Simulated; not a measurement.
# CuPt, PBE: a self-consistent calculation at fixed positions

Program: an electronic-structure code (development build), plane waves with its own PAW datasets. The cell is a known structure type with other elements put in, then strained and with its atoms displaced. It was generated, and needn't be a real material.

## Input

Lengths are in Å, energies in eV and positions fractional. Keys for the starting density, mixing and convergence are left out.

```yaml
crystal:
  lattice:
    - [3.062186, -7.9e-05, -0.000342]
    - [-7.9e-05, 3.062281, 0.000115]
    - [-0.000342, 0.000115, 3.061926]
  atoms:
    - { symbol: Cu, position: [0.978626, 0.011076, 0.965359] }
    - { symbol: Pt, position: [0.457695, 0.458917, 0.465195] }
kpoints:
  mp_grid: { grid: [6, 6, 6], shift: [0.0, 0.0, 0.0] }
magnetization:
  spin_polarized: false
scf:
  occupations: { method: fermi_dirac }
  lower_state_search: "off"
hamiltonian:
  pseudopotentials: { kind: paw }
  xc: pbe
basis:
  ecutwfc: 420
```

## Result

- Free energy: -19148.2750 eV per cell, -9574.1375 eV per atom (its zero depends on the PAW datasets)
- Energy extrapolated to zero smearing: -19148.2400 eV per cell
- Valence electrons: 37
- k-points at the start of the run: 112
- Spin: not polarised

Electrons near each atom are the smooth valence density's integral over a sphere (radii in Å: Cu 1.40, Pt 1.40). The spheres may overlap, only waves up to 11 Å⁻¹ are summed, and the values aren't ionic charges.

| Atom | Electrons |
|---|---|
| Cu 1 | 18.66 |
| Pt 2 | 16.99 |

Long-wave Fourier components of the smooth valence density, as its integral over the cell times exp(-iG·r), in electrons:

| h k l | d, Å | Re | Im |
|---|---|---|---|
| 0 1 0 | 3.062 | 3.97 | -3.86 |
| 1 0 0 | 3.062 | 3.90 | -0.94 |
| 0 0 1 | 3.062 | 3.56 | 0.77 |
| 1 0 -1 | 2.165 | 19.3 | -0.66 |
| 1 -1 0 | 2.165 | 19.1 | 2.50 |
| 0 1 1 | 2.165 | 18.4 | 5.11 |
| 1 1 0 | 2.165 | 18.3 | 4.41 |
| 0 1 -1 | 2.165 | 18.8 | -3.13 |
| 1 0 1 | 2.165 | 17.7 | 7.53 |
| 1 -1 -1 | 1.768 | 5.31 | 0.91 |
| 1 1 -1 | 1.768 | 5.32 | -3.07 |
| 1 1 1 | 1.768 | 6.12 | -0.55 |
| 1 -1 1 | 1.768 | 4.43 | 3.06 |
| 0 2 0 | 1.531 | 11.8 | 0.53 |

This state isn't known to be the ground state.
